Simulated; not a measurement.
# Rb4O6Pr2, a composed functional: a self-consistent calculation at fixed positions

Program: an electronic-structure code (development build), plane waves with its own PAW datasets. The cell is a known structure type with other elements put in, at an estimated volume. It was generated, and needn't be a real material.

## Input

Lengths are in Å, energies in eV and positions fractional. Keys for the starting density, mixing and convergence are left out.

```yaml
crystal:
  lattice:
    - [5.44601692, 3.68891592, 0.0]
    - [5.44601692, -3.68891592, 0.0]
    - [0.0, 0.0, -6.08895715]
  atoms:
    - { symbol: Rb, position: [0.477, 0.195, 0.75] }
    - { symbol: Rb, position: [0.523, 0.805, 0.25] }
    - { symbol: Rb, position: [0.805, 0.523, 0.75] }
    - { symbol: Rb, position: [0.195, 0.477, 0.25] }
    - { symbol: O, position: [0.36, 0.64, 0.85] }
    - { symbol: O, position: [0.64, 0.36, 0.35] }
    - { symbol: O, position: [0.133, 0.133, 0.0] }
    - { symbol: O, position: [0.867, 0.867, 0.5] }
    - { symbol: O, position: [0.867, 0.867, 0.0] }
    - { symbol: O, position: [0.133, 0.133, 0.5] }
    - { symbol: Pr, position: [0.094, 0.906, 0.75] }
    - { symbol: Pr, position: [0.906, 0.094, 0.25] }
kpoints:
  mp_grid: { grid: [3, 3, 3], shift: [0.5, 0.5, 0.5] }
magnetization:
  spin_polarized: false
scf:
  occupations: { method: gaussian, width: 0.0279 }
  lower_state_search: "off"
hamiltonian:
  pseudopotentials: { kind: paw }
  xc: { exchange: { slater: 0.76, b88: 0.24 }, correlation: lyp }
basis:
  ecutwfc: 420
```

## Result

- Free energy: -29478.3217 eV per cell, -2456.5268 eV per atom (its zero depends on the PAW datasets)
- Energy extrapolated to zero smearing: -29478.3069 eV per cell
- Valence electrons: 98
- k-points at the start of the run: 8
- Spin: not polarised

Electrons near each atom are the smooth valence density's integral over a sphere (radii in Å: Rb 1.40, O 0.95, Pr 1.40). The spheres may overlap, only waves up to 11 Å⁻¹ are summed, and the values aren't ionic charges.

| Atom | Electrons |
|---|---|
| Rb 1 | 7.47 |
| Rb 2 | 7.47 |
| Rb 3 | 7.47 |
| Rb 4 | 7.47 |
| O 5 | 5.57 |
| O 6 | 5.57 |
| O 7 | 5.61 |
| O 8 | 5.61 |
| O 9 | 5.61 |
| O 10 | 5.61 |
| Pr 11 | 10.88 |
| Pr 12 | 10.88 |

Long-wave Fourier components of the smooth valence density, as its integral over the cell times exp(-iG·r), in electrons:

| h k l | d, Å | Re | Im |
|---|---|---|---|
| 0 1 0 | 6.108 | 15.7 | 0.00 |
| 1 0 0 | 6.108 | 15.7 | 0.00 |
| 1 1 0 | 5.446 | 15.6 | 0.00 |
| 0 1 1 | 4.312 | -6.49 | 5.00 |
| 0 1 -1 | 4.312 | 6.49 | 5.00 |
| 1 0 1 | 4.312 | 6.49 | -5.00 |
| 1 0 -1 | 4.312 | -6.49 | -5.00 |
| 1 -1 0 | 3.689 | 19.9 | 0.00 |
| 2 1 0 | 3.258 | 0.35 | 0.00 |
| 1 2 0 | 3.258 | 0.35 | 0.00 |
| 1 -1 1 | 3.155 | 21.0 | 5.49 |
| 1 -1 -1 | 3.155 | -21.0 | 5.49 |
| 0 2 0 | 3.054 | 2.43 | 0.00 |
| 2 0 0 | 3.054 | 2.43 | 0.00 |

This state isn't known to be the ground state.
